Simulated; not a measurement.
# Si7, LDA: a self-consistent calculation at fixed positions

Program: an electronic-structure code (development build), plane waves with its own PAW datasets. The cell is a known structure type with other elements put in, then strained and with its atoms displaced. It was generated, and needn't be a real material.

## Input

Lengths are in Å, energies in eV and positions fractional. Keys for the starting density, mixing and convergence are left out.

```yaml
crystal:
  lattice:
    - [5.133524, -0.044283, 0.016265]
    - [-0.044283, 5.1508, -0.002459]
    - [0.016265, -0.002459, 5.260455]
  atoms:
    - { symbol: Si, position: [0.189538, 0.49687, 0.460854] }
    - { symbol: Si, position: [0.47737, 0.200612, 0.491278] }
    - { symbol: Si, position: [0.808582, 0.480417, 0.494332] }
    - { symbol: Si, position: [0.48957, 0.802844, 0.502937] }
    - { symbol: Si, position: [0.514815, 0.518514, 0.219183] }
    - { symbol: Si, position: [0.517936, 0.492136, 0.813753] }
    - { symbol: Si, position: [0.974809, 0.98724, 0.027581] }
kpoints:
  mp_grid: { grid: [4, 4, 4], shift: [0.0, 0.5, 0.0] }
magnetization:
  spin_polarized: false
scf:
  occupations: { method: fermi_dirac, width: 0.0187 }
  lower_state_search: "off"
hamiltonian:
  pseudopotentials: { kind: paw }
  xc: lda
basis:
  ecutwfc: 420
```

## Result

- Free energy: -4248.5450 eV per cell, -606.9350 eV per atom (its zero depends on the PAW datasets)
- Energy extrapolated to zero smearing: -4248.5403 eV per cell
- Valence electrons: 28
- k-points at the start of the run: 32
- Spin: not polarised

Electrons near each atom are the smooth valence density's integral over a sphere (radii in Å: Si 1.40). The spheres may overlap, only waves up to 11 Å⁻¹ are summed, and the values aren't ionic charges.

| Atom | Electrons |
|---|---|
| Si 1 | 4.39 |
| Si 2 | 4.31 |
| Si 3 | 4.36 |
| Si 4 | 4.24 |
| Si 5 | 4.54 |
| Si 6 | 3.89 |
| Si 7 | 2.56 |

Long-wave Fourier components of the smooth valence density, as its integral over the cell times exp(-iG·r), in electrons:

| h k l | d, Å | Re | Im |
|---|---|---|---|
| 0 0 1 | 5.260 | -6.44 | -1.48 |
| 0 1 0 | 5.150 | -6.25 | -0.02 |
| 1 0 0 | 5.133 | -5.91 | 0.40 |
| 1 0 1 | 3.685 | 2.47 | 0.42 |
| 0 1 -1 | 3.682 | 2.80 | 0.06 |
| 0 1 1 | 3.679 | 3.15 | 0.74 |
| 1 -1 0 | 3.667 | 2.65 | -0.12 |
| 1 0 -1 | 3.662 | 3.12 | 0.92 |
| 1 1 0 | 3.605 | 2.61 | -0.30 |
| 1 -1 1 | 3.016 | 3.28 | -0.12 |
| 1 -1 -1 | 3.001 | 2.47 | 0.24 |
| 1 1 1 | 2.979 | 2.82 | 0.19 |
| 1 1 -1 | 2.968 | 2.48 | 0.42 |
| 0 0 2 | 2.630 | 2.27 | 0.55 |

This state isn't known to be the ground state.
